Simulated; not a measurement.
# Pt4I2, r2SCAN: a self-consistent calculation at fixed positions

Program: an electronic-structure code (development build), plane waves with its own PAW datasets. The cell is a known structure type with other elements put in, at an estimated volume. It was generated, and needn't be a real material.

## Input

Lengths are in Å, energies in eV and positions fractional. Keys for the starting density, mixing and convergence are left out.

```yaml
crystal:
  lattice:
    - [0.0, 4.105177, 4.105177]
    - [4.105177, 0.0, 4.105177]
    - [4.105177, 4.105177, 0.0]
  atoms:
    - { symbol: Pt, position: [0.625, 0.625, 0.625] }
    - { symbol: Pt, position: [0.125, 0.625, 0.625] }
    - { symbol: Pt, position: [0.625, 0.625, 0.125] }
    - { symbol: Pt, position: [0.625, 0.125, 0.625] }
    - { symbol: I, position: [0.0, 0.0, 0.0] }
    - { symbol: I, position: [0.25, 0.25, 0.25] }
kpoints:
  mp_grid: { grid: [4, 4, 4], shift: [0.0, 0.0, 0.0] }
magnetization:
  spin_polarized: false
scf:
  occupations: { method: fermi_dirac }
  lower_state_search: "off"
hamiltonian:
  pseudopotentials: { kind: paw }
  xc: r2scan
basis:
  ecutwfc: 500
```

## Result

- Free energy: -65197.5989 eV per cell, -10866.2665 eV per atom (its zero depends on the PAW datasets)
- Energy extrapolated to zero smearing: -65197.4267 eV per cell
- Valence electrons: 106
- k-points at the start of the run: 8
- Spin: not polarised

Electrons near each atom are the smooth valence density's integral over a sphere (radii in Å: Pt 1.40, I 1.40). The spheres may overlap, only waves up to 11 Å⁻¹ are summed, and the values aren't ionic charges.

| Atom | Electrons |
|---|---|
| Pt 1 | 16.70 |
| Pt 2 | 16.70 |
| Pt 3 | 16.70 |
| Pt 4 | 16.70 |
| I 5 | 14.87 |
| I 6 | 14.87 |

Long-wave Fourier components of the smooth valence density, as its integral over the cell times exp(-iG·r), in electrons:

| h k l | d, Å | Re | Im |
|---|---|---|---|
| 0 0 1 | 4.740 | -7.16 | 7.16 |
| 0 1 0 | 4.740 | -7.16 | 7.16 |
| 1 0 0 | 4.740 | -7.16 | 7.16 |
| 1 1 1 | 4.740 | -7.16 | -7.16 |
| 0 1 -1 | 2.903 | 19.5 | 0.00 |
| 1 0 -1 | 2.903 | 19.5 | 0.00 |
| 1 1 2 | 2.903 | 19.5 | 0.00 |
| 1 2 1 | 2.903 | 19.5 | 0.00 |
| 1 -1 0 | 2.903 | 19.5 | 0.00 |
| 2 1 1 | 2.903 | 19.5 | 0.00 |
| 0 1 2 | 2.475 | 20.8 | 20.8 |
| 0 2 1 | 2.475 | 20.8 | 20.8 |
| 1 0 2 | 2.475 | 20.8 | 20.8 |
| 1 1 -1 | 2.475 | 20.8 | -20.8 |

This state isn't known to be the ground state.
